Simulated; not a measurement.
# NaCrS2, a composed functional: a self-consistent calculation at fixed positions

Program: an electronic-structure code (development build), plane waves with its own PAW datasets. The cell matches entry 9012108 of the Crystallography Open Database, at 1.022 times its volume per atom.

## Input

Lengths are in Å, energies in eV and positions fractional. Keys for the starting density, mixing and convergence are left out.

```yaml
crystal:
  lattice:
    - [1.79089493, 1.03397604, 6.50163201]
    - [-1.79089493, 1.03397604, 6.50163201]
    - [0.0, -2.06795209, 6.50163201]
  atoms:
    - { symbol: Na, position: [0.5, 0.5, 0.5] }
    - { symbol: Cr, position: [0.0, 0.0, 0.0], spin: 3.0 }
    - { symbol: S, position: [0.2667, 0.2667, 0.2667] }
    - { symbol: S, position: [0.7333, 0.7333, 0.7333] }
kpoints:
  mp_grid: { grid: [4, 4, 4], shift: [0, 0, 0] }
magnetization:
  spin_polarized: true
scf:
  occupations: { method: fermi_dirac }
hamiltonian:
  pseudopotentials: { kind: paw }
  xc:
    exchange: pbe
    correlation: pbe
    exx: { coeff: 0.371, omega: 0.125 }
basis:
  ecutwfc: 420
```

## Result

The hybrid ran on the mesh above. Its free energy and density were then corrected to a 6×6×6 mesh, by adding the change that a PBE run showed between the two meshes.

- Free energy: -6673.9594 eV per cell, -1668.4898 eV per atom (its zero depends on the PAW datasets)
- Valence electrons: 35
- k-points at the start of the run: 13
- Spin: collinear
- Total spin moment of the cell: about 3.0 μB

Electrons near each atom are the smooth valence density's integral over a sphere (radii in Å: Na 1.40, Cr 1.40, S 1.32). The spheres may overlap, only waves up to 11 Å⁻¹ are summed, and the values aren't ionic charges. The spin moments are the program's own, from other spheres that don't overlap.

| Atom | Electrons | Spin moment, μB |
|---|---|---|
| Na 1 | 8.30 | -0.01 |
| Cr 2 | 13.22 | 2.93 |
| S 3 | 5.47 | -0.10 |
| S 4 | 5.47 | -0.10 |

Long-wave Fourier components of the smooth valence density, as its integral over the cell times exp(-iG·r), in electrons:

| h k l | d, Å | Re | Im |
|---|---|---|---|
| 1 1 1 | 6.502 | 7.53 | 0.00 |
| 2 2 2 | 3.251 | 11.7 | 0.00 |
| 1 0 0 | 3.063 | 2.11 | 0.00 |
| 0 1 0 | 3.063 | 2.11 | 0.00 |
| 0 0 1 | 3.063 | 2.11 | 0.00 |
| 1 0 1 | 2.956 | 10.7 | 0.00 |
| 0 1 1 | 2.956 | 10.7 | 0.00 |
| 1 1 0 | 2.956 | 10.7 | 0.00 |
| 2 1 1 | 2.617 | 18.4 | 0.00 |
| 1 2 1 | 2.617 | 18.4 | 0.00 |
| 1 1 2 | 2.617 | 18.4 | 0.00 |
| 2 1 2 | 2.428 | 0.24 | 0.00 |
| 1 2 2 | 2.428 | 0.24 | 0.00 |
| 2 2 1 | 2.428 | 0.24 | 0.00 |

This state isn't known to be the ground state.
